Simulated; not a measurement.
# Cu2Yb2As4, PBE: a self-consistent calculation at fixed positions

Program: an electronic-structure code (development build), plane waves with its own PAW datasets. The cell matches entry 1536173 of the Crystallography Open Database, at 0.998 times its volume per atom.

## Input

Lengths are in Å, energies in eV and positions fractional. Keys for the starting density, mixing and convergence are left out.

```yaml
crystal:
  lattice:
    - [3.83894986, 0.0, 0.0]
    - [0.0, 3.83894986, 0.0]
    - [0.0, 0.0, 9.7352651]
  atoms:
    - { symbol: Cu, position: [0.75, 0.25, 0.5] }
    - { symbol: Cu, position: [0.25, 0.75, 0.5] }
    - { symbol: Yb, position: [0.25, 0.25, 0.23624] }
    - { symbol: Yb, position: [0.75, 0.75, 0.76376] }
    - { symbol: As, position: [0.75, 0.25, 0.0] }
    - { symbol: As, position: [0.25, 0.75, 0.0] }
    - { symbol: As, position: [0.75, 0.75, 0.33484] }
    - { symbol: As, position: [0.25, 0.25, 0.66516] }
kpoints:
  mp_grid: { grid: [5, 5, 2], shift: [0.5, 0.5, 0.5] }
magnetization:
  spin_polarized: false
scf:
  occupations: { method: fermi_dirac }
hamiltonian:
  pseudopotentials: { kind: paw }
  xc: pbe
basis:
  ecutwfc: 420
```

## Result

- Free energy: -60270.2030 eV per cell, -7533.7754 eV per atom (its zero depends on the PAW datasets)
- Energy extrapolated to zero smearing: -60270.0717 eV per cell
- Valence electrons: 146
- k-points at the start of the run: 6
- Spin: not polarised

Electrons near each atom are the smooth valence density's integral over a sphere (radii in Å: Cu 1.40, Yb 1.40, As 1.40). The spheres may overlap, only waves up to 11 Å⁻¹ are summed, and the values aren't ionic charges.

| Atom | Electrons |
|---|---|
| Cu 1 | 18.74 |
| Cu 2 | 18.74 |
| Yb 3 | 22.14 |
| Yb 4 | 22.14 |
| As 5 | 14.07 |
| As 6 | 14.07 |
| As 7 | 14.32 |
| As 8 | 14.32 |

Long-wave Fourier components of the smooth valence density, as its integral over the cell times exp(-iG·r), in electrons:

| h k l | d, Å | Re | Im |
|---|---|---|---|
| 0 0 1 | 9.735 | -18.8 | 0.00 |
| 0 0 2 | 4.868 | 6.97 | 0.00 |
| 0 1 1 | 3.571 | -16.6 | 0.00 |
| 0 1 -1 | 3.571 | 16.6 | 0.00 |
| 1 0 1 | 3.571 | -16.6 | 0.00 |
| 1 0 -1 | 3.571 | 16.6 | 0.00 |
| 0 0 3 | 3.245 | 3.19 | 0.00 |
| 0 1 2 | 3.014 | -23.3 | 0.00 |
| 0 1 -2 | 3.014 | 23.3 | 0.00 |
| 1 0 2 | 3.014 | -23.3 | 0.00 |
| 1 0 -2 | 3.014 | 23.3 | 0.00 |
| 1 1 0 | 2.715 | -2.98 | 0.00 |
| 1 -1 0 | 2.715 | 2.98 | 0.00 |
| 1 1 1 | 2.615 | -2.26 | 0.00 |

This state isn't known to be the ground state.
